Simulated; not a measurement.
# ZnI2, HSE06: a self-consistent calculation at fixed positions

Program: an electronic-structure code (development build), plane waves with its own PAW datasets. The cell is strained, with displaced atoms. It was generated, and needn't be a real material.

## Input

Lengths are in Å, energies in eV and positions fractional. Keys for the starting density, mixing and convergence are left out.

```yaml
crystal:
  lattice:
    - [4.363446, -0.02271, 0.050392]
    - [-2.20139, 3.718219, -0.007243]
    - [-2.103304, 1.281934, 7.292504]
  atoms:
    - { symbol: Zn, position: [0.971189, 0.963319, 0.024796] }
    - { symbol: I, position: [0.232715, 0.713579, 0.776643] }
    - { symbol: I, position: [0.709946, 0.257842, 0.244014] }
kpoints:
  mp_grid: { grid: [3, 3, 2], shift: [0, 0, 0] }
magnetization:
  spin_polarized: false
scf:
  occupations: { method: gaussian, width: 0.0185 }
hamiltonian:
  pseudopotentials: { kind: paw }
  xc: hse06
basis:
  ecutwfc: 420
```

## Result

The hybrid ran on the mesh above. Its free energy and density were then corrected to a 5×5×3 mesh, by adding the change that a PBE run showed between the two meshes.

- Free energy: -18355.5467 eV per cell, -6118.5156 eV per atom (its zero depends on the PAW datasets)
- Valence electrons: 46
- k-points at the start of the run: 10
- Spin: not polarised

Electrons near each atom are the smooth valence density's integral over a sphere (radii in Å: Zn 1.40, I 1.40). The spheres may overlap, only waves up to 11 Å⁻¹ are summed, and the values aren't ionic charges.

| Atom | Electrons |
|---|---|
| Zn 1 | 10.71 |
| I 2 | 15.05 |
| I 3 | 15.05 |

Long-wave Fourier components of the smooth valence density, as the integral over the cell of the density times exp(-iG·r), in electrons:

| h k l | d, Å | Re | Im |
|---|---|---|---|
| 0 0 1 | 7.310 | 14.0 | -1.86 |
| 1 -1 -1 | 3.713 | 11.7 | 1.38 |
| 1 0 0 | 3.704 | 7.37 | 1.35 |
| 0 0 2 | 3.655 | -14.0 | 0.16 |
| 0 1 0 | 3.649 | 5.63 | 1.80 |
| 1 -1 0 | 3.588 | -13.5 | -2.51 |
| 0 1 1 | 3.522 | -13.9 | 0.12 |
| 1 0 -1 | 3.515 | -13.7 | -2.57 |
| 1 0 1 | 3.127 | 29.0 | 2.57 |
| 1 -1 -2 | 3.089 | 28.4 | 6.72 |
| 0 1 -1 | 3.057 | 27.5 | 6.26 |
| 1 -1 1 | 2.884 | 1.91 | -1.83 |
| 0 1 2 | 2.845 | 6.77 | -0.60 |
| 1 0 -2 | 2.812 | 4.61 | 3.02 |

This state isn't known to be the ground state.
